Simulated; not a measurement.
# LaS, r2SCAN: a self-consistent calculation at fixed positions

Program: an electronic-structure code (development build), plane waves with its own PAW datasets. The cell is a crystal's, with a point defect. It was generated, and needn't be a real material.

## Input

Lengths are in Å, energies in eV and positions fractional. Keys for the starting density, mixing and convergence are left out.

```yaml
crystal:
  lattice:
    - [0.016067, 3.146441, 3.059163]
    - [3.293192, -0.174657, 3.249887]
    - [3.233128, 3.277102, -0.114593]
  atoms:
    - { symbol: La, position: [0.995931, 0.003482, 0.987822] }
    - { symbol: S, position: [0.506536, 0.495053, 0.510896] }
kpoints:
  mp_grid: { grid: [5, 5, 5], shift: [0.0, 0.0, 0.0] }
magnetization:
  spin_polarized: false
scf:
  occupations: { method: fermi_dirac, width: 0.0478 }
  lower_state_search: "off"
hamiltonian:
  pseudopotentials: { kind: paw }
  xc: r2scan
basis:
  ecutwfc: 500
```

## Result

- Free energy: -7174.3894 eV per cell, -3587.1947 eV per atom (its zero depends on the PAW datasets)
- Energy extrapolated to zero smearing: -7174.3821 eV per cell
- Valence electrons: 17
- k-points at the start of the run: 63
- Spin: not polarised

Electrons near each atom are the smooth valence density's integral over a sphere (radii in Å: La 1.40, S 1.32). The spheres may overlap, only waves up to 11 Å⁻¹ are summed, and the values aren't ionic charges.

| Atom | Electrons |
|---|---|
| La 1 | 8.05 |
| S 2 | 5.23 |

Long-wave Fourier components of the smooth valence density, as its integral over the cell times exp(-iG·r), in electrons:

| h k l | d, Å | Re | Im |
|---|---|---|---|
| 0 1 0 | 3.920 | 1.87 | -0.25 |
| 0 0 1 | 3.825 | 1.80 | 0.69 |
| 1 1 1 | 3.651 | 1.69 | 0.71 |
| 1 0 0 | 3.625 | 1.68 | 0.28 |
| 1 0 1 | 3.288 | 7.59 | 0.13 |
| 0 1 1 | 3.254 | 7.50 | 0.13 |
| 1 1 0 | 3.201 | 7.30 | -0.01 |
| 0 1 -1 | 2.409 | 4.11 | -0.09 |
| 1 -1 0 | 2.327 | 3.73 | 0.01 |
| 1 2 1 | 2.308 | 3.64 | 0.07 |
| 1 1 2 | 2.299 | 3.57 | 0.15 |
| 1 0 -1 | 2.257 | 3.39 | -0.07 |
| 2 1 1 | 2.193 | 3.08 | 0.07 |
| 1 -1 1 | 2.041 | 0.80 | 0.29 |

This state isn't known to be the ground state.
